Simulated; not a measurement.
# Br6B2, r2SCAN: a self-consistent calculation at fixed positions

Program: an electronic-structure code (development build), plane waves with its own PAW datasets. The cell is a known structure type with other elements put in, at an estimated volume. It was generated, and needn't be a real material.

## Input

Lengths are in Å, energies in eV and positions fractional. Keys for the starting density, mixing and convergence are left out.

```yaml
crystal:
  lattice:
    - [3.261179, 5.648523, 0.0]
    - [-3.261179, 5.648523, 0.0]
    - [0.0, 0.0, 7.026553]
  atoms:
    - { symbol: Br, position: [0.0455, 0.3308, 0.25] }
    - { symbol: Br, position: [0.6692, 0.3763, 0.75] }
    - { symbol: Br, position: [0.6237, 0.0455, 0.25] }
    - { symbol: Br, position: [0.9545, 0.6692, 0.75] }
    - { symbol: Br, position: [0.3308, 0.6237, 0.25] }
    - { symbol: Br, position: [0.3763, 0.9545, 0.75] }
    - { symbol: B, position: [0.3333, 0.3334, 0.25] }
    - { symbol: B, position: [0.6666, 0.6667, 0.75] }
kpoints:
  mp_grid: { grid: [3, 3, 3], shift: [0.0, 0.0, 0.0] }
magnetization:
  spin_polarized: false
scf:
  occupations: { method: methfessel_paxton, width: 0.0188 }
  lower_state_search: "off"
hamiltonian:
  pseudopotentials: { kind: paw }
  xc: r2scan
basis:
  ecutwfc: 500
```

## Result

- Free energy: -17074.9248 eV per cell, -2134.3656 eV per atom (its zero depends on the PAW datasets)
- Energy extrapolated to zero smearing: -17074.9248 eV per cell
- Valence electrons: 48
- k-points at the start of the run: 10
- Spin: not polarised

Electrons near each atom are the smooth valence density's integral over a sphere (radii in Å: Br 1.40, B 1.15). The spheres may overlap, only waves up to 11 Å⁻¹ are summed, and the values aren't ionic charges.

| Atom | Electrons |
|---|---|
| Br 1 | 6.23 |
| Br 2 | 6.23 |
| Br 3 | 6.23 |
| Br 4 | 6.23 |
| Br 5 | 6.23 |
| Br 6 | 6.23 |
| B 7 | 3.15 |
| B 8 | 3.15 |

Long-wave Fourier components of the smooth valence density, as its integral over the cell times exp(-iG·r), in electrons:

| h k l | d, Å | Re | Im |
|---|---|---|---|
| 0 1 0 | 5.649 | -4.82 | 0.00 |
| 1 0 0 | 5.649 | -4.82 | 0.00 |
| 1 1 0 | 5.649 | -4.82 | 0.00 |
| 0 1 1 | 4.402 | -7.50 | 0.00 |
| 0 1 -1 | 4.402 | 7.50 | 0.00 |
| 1 0 1 | 4.402 | -7.50 | 0.00 |
| 1 0 -1 | 4.402 | 7.50 | 0.00 |
| 1 1 1 | 4.402 | 7.50 | 0.00 |
| 1 1 -1 | 4.402 | -7.50 | 0.00 |
| 0 0 2 | 3.513 | -24.8 | 0.00 |
| 1 -1 0 | 3.261 | -6.26 | 0.00 |
| 1 2 0 | 3.261 | -6.26 | 0.00 |
| 2 1 0 | 3.261 | -6.26 | 0.00 |
| 0 1 2 | 2.983 | 2.66 | 0.00 |

This state isn't known to be the ground state.
